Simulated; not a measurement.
# Cu2P2Th, PBE with spin-orbit coupling: a self-consistent calculation at fixed positions

Program: an electronic-structure code (development build), plane waves with its own PAW datasets. The cell is a crystal's, with a point defect. It was generated, and needn't be a real material.

## Input

Lengths are in Å, energies in eV and positions fractional. Keys for the starting density, mixing and convergence are left out.

```yaml
crystal:
  lattice:
    - [2.06467, 3.598465, 0.072753]
    - [-2.057664, 3.59442, -0.004323]
    - [0.123785, 0.063451, 6.466153]
  atoms:
    - { symbol: Cu, position: [0.343001, 0.331542, 0.252576], spin: 1, spin_axis: [0.01914, 0.00981, 0.99977] }
    - { symbol: P, position: [0.666286, 0.659314, 0.759843] }
    - { symbol: Cu, position: [0.292683, 0.336958, 0.632518], spin: 1, spin_axis: [0.01914, 0.00981, 0.99977] }
    - { symbol: P, position: [0.753449, 0.669624, 0.354076] }
    - { symbol: Th, position: [0.994676, 0.017683, 0.009275] }
kpoints:
  mp_grid: { grid: [5, 5, 3], shift: [0.5, 0.5, 0.5] }
magnetization:
  noncollinear: true
  spin_orbit: true
scf:
  occupations: { method: fermi_dirac }
hamiltonian:
  pseudopotentials: { kind: paw_fr }
  xc: pbe
basis:
  ecutwfc: 420
```

## Result

- Free energy: -28071.0467 eV per cell, -5614.2093 eV per atom (its zero depends on the PAW datasets)
- Energy extrapolated to zero smearing: -28071.0245 eV per cell
- Valence electrons: 60
- k-points at the start of the run: 75
- Spin: spinor wavefunctions, with every site's spin moment under 0.01 μB

Electrons near each atom are the smooth valence density's integral over a sphere (radii in Å: Cu 1.40, P 1.39, Th 1.40). The spheres may overlap, only waves up to 11 Å⁻¹ are summed, and the values aren't ionic charges.

| Atom | Electrons |
|---|---|
| Cu 1 | 18.95 |
| P 2 | 4.65 |
| Cu 3 | 18.49 |
| P 4 | 4.50 |
| Th 5 | 8.56 |

Long-wave Fourier components of the smooth valence density, as its integral over the cell times exp(-iG·r), in electrons:

| h k l | d, Å | Re | Im |
|---|---|---|---|
| 0 0 1 | 6.462 | -5.30 | -4.33 |
| 1 1 0 | 3.596 | -15.9 | 21.5 |
| 1 0 0 | 3.577 | -8.74 | -23.4 |
| 0 1 0 | 3.573 | -13.1 | -23.3 |
| 0 0 2 | 3.231 | -14.7 | -12.7 |
| 1 0 1 | 3.187 | 4.98 | 13.0 |
| 1 1 1 | 3.168 | 18.4 | -7.91 |
| 0 1 -1 | 3.158 | 13.8 | 6.34 |
| 1 1 -1 | 3.117 | 5.65 | -6.81 |
| 0 1 1 | 3.096 | 5.87 | 8.37 |
| 1 0 -1 | 3.075 | 8.41 | 4.86 |
| 1 0 2 | 2.450 | -2.99 | 13.9 |
| 1 1 2 | 2.427 | 19.4 | -4.06 |
| 0 1 -2 | 2.425 | 21.6 | 5.34 |

This state isn't known to be the ground state.
